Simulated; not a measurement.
# Pb2Br2O2H2, a composed functional: a self-consistent calculation at fixed positions

Program: an electronic-structure code (development build), plane waves with its own PAW datasets. The cell is a known structure type with other elements put in, at an estimated volume. It was generated, and needn't be a real material.

## Input

Lengths are in Å, energies in eV and positions fractional. Keys for the starting density, mixing and convergence are left out.

```yaml
crystal:
  lattice:
    - [0.0, 4.144159, 0.0]
    - [5.619856, -2.07208, 0.0]
    - [-2.194997, 2.07208, -6.652627]
  atoms:
    - { symbol: Pb, position: [0.1719, 0.103, 0.7592] }
    - { symbol: Pb, position: [0.8281, 0.897, 0.2408] }
    - { symbol: Br, position: [0.4332, 0.6754, 0.809] }
    - { symbol: Br, position: [0.5668, 0.3246, 0.191] }
    - { symbol: O, position: [0.198, 0.805, 0.409] }
    - { symbol: O, position: [0.802, 0.195, 0.591] }
    - { symbol: H, position: [0.108, 0.626, 0.41] }
    - { symbol: H, position: [0.892, 0.374, 0.59] }
kpoints:
  mp_grid: { grid: [3, 2, 2], shift: [0, 0, 0] }
magnetization:
  spin_polarized: false
scf:
  occupations: { method: fermi_dirac, width: 0.0669 }
hamiltonian:
  pseudopotentials: { kind: paw }
  xc: { exchange: pbe, correlation: pbe, exx: { coeff: 0.25 } }
basis:
  ecutwfc: 420
```

## Result

The hybrid ran on the mesh above. Its free energy and density were then corrected to a 5×4×3 mesh, by adding the change that a PBE run showed between the two meshes.

- Free energy: -30553.5569 eV per cell, -3819.1946 eV per atom (its zero depends on the PAW datasets)
- Valence electrons: 56
- k-points at the start of the run: 8
- Spin: not polarised

Electrons near each atom are the smooth valence density's integral over a sphere (radii in Å: Pb 1.40, Br 1.40, O 0.95, H 0.66). The spheres may overlap, only waves up to 11 Å⁻¹ are summed, and the values aren't ionic charges.

| Atom | Electrons |
|---|---|
| Pb 1 | 11.74 |
| Pb 2 | 11.74 |
| Br 3 | 6.09 |
| Br 4 | 6.09 |
| O 5 | 5.78 |
| O 6 | 5.78 |
| H 7 | 0.95 |
| H 8 | 0.95 |

Long-wave Fourier components of the smooth valence density, as the integral over the cell of the density times exp(-iG·r), in electrons:

| h k l | d, Å | Re | Im |
|---|---|---|---|
| 0 0 1 | 6.653 | -5.36 | 0.00 |
| 0 1 0 | 5.337 | 15.3 | 0.00 |
| 0 1 -1 | 4.997 | -13.4 | 0.00 |
| 1 0 0 | 3.828 | 5.30 | 0.00 |
| 1 -1 1 | 3.828 | 5.30 | 0.00 |
| 0 1 1 | 3.643 | 7.11 | 0.00 |
| 1 0 1 | 3.602 | 7.24 | 0.00 |
| 1 -1 0 | 3.602 | 7.24 | 0.00 |
| 0 1 -2 | 3.330 | 2.31 | 0.00 |
| 0 0 2 | 3.326 | -16.8 | 0.00 |
| 1 0 -1 | 3.092 | -15.4 | 0.00 |
| 1 -1 2 | 3.092 | -15.4 | 0.00 |
| 0 2 -1 | 2.798 | -14.7 | 0.00 |
| 1 1 0 | 2.777 | 10.3 | 0.00 |

This state isn't known to be the ground state.
